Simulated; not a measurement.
# O4BrGdBi2, r2SCAN +U: a self-consistent calculation at fixed positions

Program: an electronic-structure code (development build), plane waves with its own PAW datasets. The cell is strained, with displaced atoms. It was generated, and needn't be a real material.

## Input

Lengths are in Å, energies in eV and positions fractional. Keys for the starting density, mixing and convergence are left out.

```yaml
crystal:
  lattice:
    - [4.015854, -0.020317, 0.062561]
    - [-0.020317, 3.865675, -0.044954]
    - [0.147289, -0.105837, 9.329604]
  atoms:
    - { symbol: O, position: [0.471465, 0.013191, 0.83835] }
    - { symbol: O, position: [0.987868, 0.526413, 0.875423] }
    - { symbol: O, position: [0.462949, 0.015336, 0.167257] }
    - { symbol: O, position: [0.022335, 0.478732, 0.144356] }
    - { symbol: Br, position: [0.034259, 0.04097, 0.512242] }
    - { symbol: Gd, position: [0.035196, 0.952815, 0.992043], spin: 7.0 }
    - { symbol: Bi, position: [0.515599, 0.463915, 0.733821] }
    - { symbol: Bi, position: [0.46446, 0.489926, 0.241053] }
kpoints:
  mp_grid: { grid: [5, 5, 2], shift: [0.0, 0.5, 0.0] }
magnetization:
  spin_polarized: true
scf:
  occupations: { method: fermi_dirac }
hamiltonian:
  pseudopotentials: { kind: paw }
  xc: r2scan
  hubbard:
    projectors: all-electron-ortho-atomic
    sites: [{ species: Gd, l: f, u_eff: 6.17 }]
    double_counting: amf
basis:
  ecutwfc: 500
```

## Result

- Free energy: -39245.5189 eV per cell, -4905.6899 eV per atom (its zero depends on the PAW datasets)
- Energy extrapolated to zero smearing: -39245.5189 eV per cell
- Valence electrons: 79
- k-points at the start of the run: 26
- Spin: collinear
- Total spin moment of the cell: about 1.0 μB

Electrons near each atom are the smooth valence density's integral over a sphere (radii in Å: O 0.95, Br 1.40, Gd 1.40, Bi 1.40). The spheres may overlap, only waves up to 11 Å⁻¹ are summed, and the values aren't ionic charges. The spin moments are the program's own, from other spheres that don't overlap.

| Atom | Electrons | Spin moment, μB |
|---|---|---|
| O 1 | 5.79 | 0.00 |
| O 2 | 5.79 | 0.01 |
| O 3 | 5.85 | 0.00 |
| O 4 | 5.80 | 0.01 |
| Br 5 | 6.07 | 0.00 |
| Gd 6 | 16.00 | 0.95 |
| Bi 7 | 12.70 | 0.00 |
| Bi 8 | 13.10 | 0.00 |

Eigenvalues of the Hubbard occupation matrices (spin up; spin down):

- Gd 6 4f: 0.01 0.01 0.01 1.00 1.00 1.00 1.00; 0.01 0.01 0.01 0.03 1.00 1.00 1.00

Long-wave Fourier components of the smooth valence density, as its integral over the cell times exp(-iG·r), in electrons:

| h k l | d, Å | Re | Im |
|---|---|---|---|
| 0 0 1 | 9.324 | 23.4 | 0.63 |
| 0 0 2 | 4.662 | -9.47 | -2.46 |
| 1 0 0 | 4.014 | -2.70 | -7.42 |
| 0 1 0 | 3.865 | -3.08 | -0.93 |
| 1 0 1 | 3.729 | 6.38 | -2.84 |
| 1 0 -1 | 3.646 | 14.0 | -3.69 |
| 0 1 -1 | 3.599 | 6.61 | 2.81 |
| 0 1 1 | 3.542 | 6.94 | 5.73 |
| 0 0 3 | 3.108 | -8.00 | 4.56 |
| 1 0 2 | 3.090 | 31.2 | 2.04 |
| 0 1 -2 | 3.009 | 27.0 | 1.99 |
| 1 0 -2 | 2.996 | 32.5 | -3.81 |
| 0 1 2 | 2.943 | 22.0 | 7.76 |
| 1 -1 0 | 2.798 | 8.32 | -8.31 |

This state isn't known to be the ground state.
